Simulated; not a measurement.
# HoN3, PBE: a self-consistent calculation at fixed positions

Program: an electronic-structure code (development build), plane waves with its own PAW datasets. The cell is a known structure type with other elements put in, then strained and with its atoms displaced. It was generated, and needn't be a real material.

## Input

Lengths are in Å, energies in eV and positions fractional. Keys for the starting density, mixing and convergence are left out.

```yaml
crystal:
  lattice:
    - [3.596989, 0.001336, -0.001117]
    - [0.001336, 3.614196, 0.000186]
    - [-0.001117, 0.000186, 3.606066]
  atoms:
    - { symbol: Ho, position: [0.000644, 0.016465, 0.022896] }
    - { symbol: "N", position: [0.892361, 0.577412, 0.407194] }
    - { symbol: "N", position: [0.506517, 0.003958, 0.505375] }
    - { symbol: "N", position: [0.512267, 0.450318, 0.960045] }
kpoints:
  mp_grid: { grid: [5, 5, 5], shift: [0.0, 0.5, 0.5] }
magnetization:
  spin_polarized: false
scf:
  occupations: { method: fermi_dirac }
  lower_state_search: "off"
hamiltonian:
  pseudopotentials: { kind: paw }
  xc: pbe
basis:
  ecutwfc: 420
```

## Result

- Free energy: -12463.9624 eV per cell, -3115.9906 eV per atom (its zero depends on the PAW datasets)
- Energy extrapolated to zero smearing: -12463.7090 eV per cell
- Valence electrons: 36
- k-points at the start of the run: 63
- Spin: not polarised

Electrons near each atom are the smooth valence density's integral over a sphere (radii in Å: Ho 1.40, N 1.02). The spheres may overlap, only waves up to 11 Å⁻¹ are summed, and the values aren't ionic charges.

| Atom | Electrons |
|---|---|
| Ho 1 | 19.11 |
| N 2 | 4.45 |
| N 3 | 4.39 |
| N 4 | 4.40 |

Long-wave Fourier components of the smooth valence density, as its integral over the cell times exp(-iG·r), in electrons:

| h k l | d, Å | Re | Im |
|---|---|---|---|
| 0 1 0 | 3.614 | 12.0 | -1.07 |
| 0 0 1 | 3.606 | 11.8 | -3.20 |
| 1 0 0 | 3.597 | 10.6 | 2.69 |
| 0 1 1 | 2.553 | 9.22 | -4.03 |
| 0 1 -1 | 2.553 | 7.69 | -2.15 |
| 1 1 0 | 2.550 | 9.08 | -0.91 |
| 1 -1 0 | 2.549 | 10.4 | -2.40 |
| 1 0 -1 | 2.547 | 9.19 | 2.36 |
| 1 0 1 | 2.546 | 10.9 | -5.13 |
| 1 1 -1 | 2.083 | 15.8 | -0.58 |
| 1 1 1 | 2.082 | 15.0 | -0.17 |
| 1 -1 -1 | 2.082 | 15.1 | 2.29 |
| 1 -1 1 | 2.081 | 13.6 | 1.24 |
| 0 2 0 | 1.807 | 11.8 | -2.16 |

This state isn't known to be the ground state.
